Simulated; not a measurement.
# ScB11, PBE: a self-consistent calculation at fixed positions

Program: an electronic-structure code (development build), plane waves with its own PAW datasets. The cell is a crystal's, with a point defect. It was generated, and needn't be a real material.

## Input

Lengths are in Å, energies in eV and positions fractional. Keys for the starting density, mixing and convergence are left out.

```yaml
crystal:
  lattice:
    - [-0.001628, 3.652777, 3.653407]
    - [3.649813, -0.001154, 3.652933]
    - [3.648734, 3.651224, -7.5e-05]
  atoms:
    - { symbol: Sc, position: [0.999416, 0.999213, 0.983893] }
    - { symbol: B, position: [0.808367, 0.538448, 0.492816] }
    - { symbol: B, position: [0.824174, 0.462406, 0.198229] }
    - { symbol: B, position: [0.493387, 0.794777, 0.51632] }
    - { symbol: B, position: [0.166445, 0.50051, 0.501169] }
    - { symbol: B, position: [0.516109, 0.174054, 0.457959] }
    - { symbol: B, position: [0.476685, 0.152918, 0.87913] }
    - { symbol: B, position: [0.135561, 0.50407, 0.842947] }
    - { symbol: B, position: [0.1611, 0.850828, 0.478794] }
    - { symbol: B, position: [0.507378, 0.486607, 0.822466] }
    - { symbol: B, position: [0.480607, 0.499472, 0.174268] }
    - { symbol: B, position: [0.822416, 0.162326, 0.522526] }
kpoints:
  mp_grid: { grid: [4, 4, 4], shift: [0.0, 0.0, 0.0] }
magnetization:
  spin_polarized: false
scf:
  occupations: { method: fermi_dirac }
  lower_state_search: "off"
hamiltonian:
  pseudopotentials: { kind: paw }
  xc: pbe
basis:
  ecutwfc: 420
```

## Result

- Free energy: -3848.1544 eV per cell, -320.6795 eV per atom (its zero depends on the PAW datasets)
- Energy extrapolated to zero smearing: -3848.1178 eV per cell
- Valence electrons: 44
- k-points at the start of the run: 36
- Spin: not polarised

Electrons near each atom are the smooth valence density's integral over a sphere (radii in Å: Sc 1.40, B 1.15). The spheres may overlap, only waves up to 11 Å⁻¹ are summed, and the values aren't ionic charges.

| Atom | Electrons |
|---|---|
| Sc 1 | 9.62 |
| B 2 | 3.84 |
| B 3 | 3.46 |
| B 4 | 3.67 |
| B 5 | 3.64 |
| B 6 | 3.42 |
| B 7 | 3.01 |
| B 8 | 3.42 |
| B 9 | 3.32 |
| B 10 | 3.76 |
| B 11 | 3.48 |
| B 12 | 3.62 |

Long-wave Fourier components of the smooth valence density, as its integral over the cell times exp(-iG·r), in electrons:

| h k l | d, Å | Re | Im |
|---|---|---|---|
| 1 0 0 | 4.218 | 3.91 | 0.27 |
| 0 1 0 | 4.218 | 0.69 | -1.61 |
| 0 0 1 | 4.216 | 0.81 | 1.59 |
| 1 1 1 | 4.216 | 3.84 | 1.01 |
| 1 1 0 | 3.653 | 8.65 | 1.27 |
| 1 0 1 | 3.653 | 7.76 | -0.82 |
| 0 1 1 | 3.650 | 5.56 | -0.27 |
| 2 1 1 | 2.583 | 0.74 | -0.06 |
| 0 1 -1 | 2.583 | 3.78 | -2.09 |
| 1 -1 0 | 2.583 | 3.26 | -1.07 |
| 1 0 -1 | 2.582 | 3.06 | -0.59 |
| 1 2 1 | 2.582 | 2.16 | 1.81 |
| 1 1 2 | 2.581 | 2.19 | -0.04 |
| 2 1 0 | 2.203 | 6.05 | -0.21 |

This state isn't known to be the ground state.
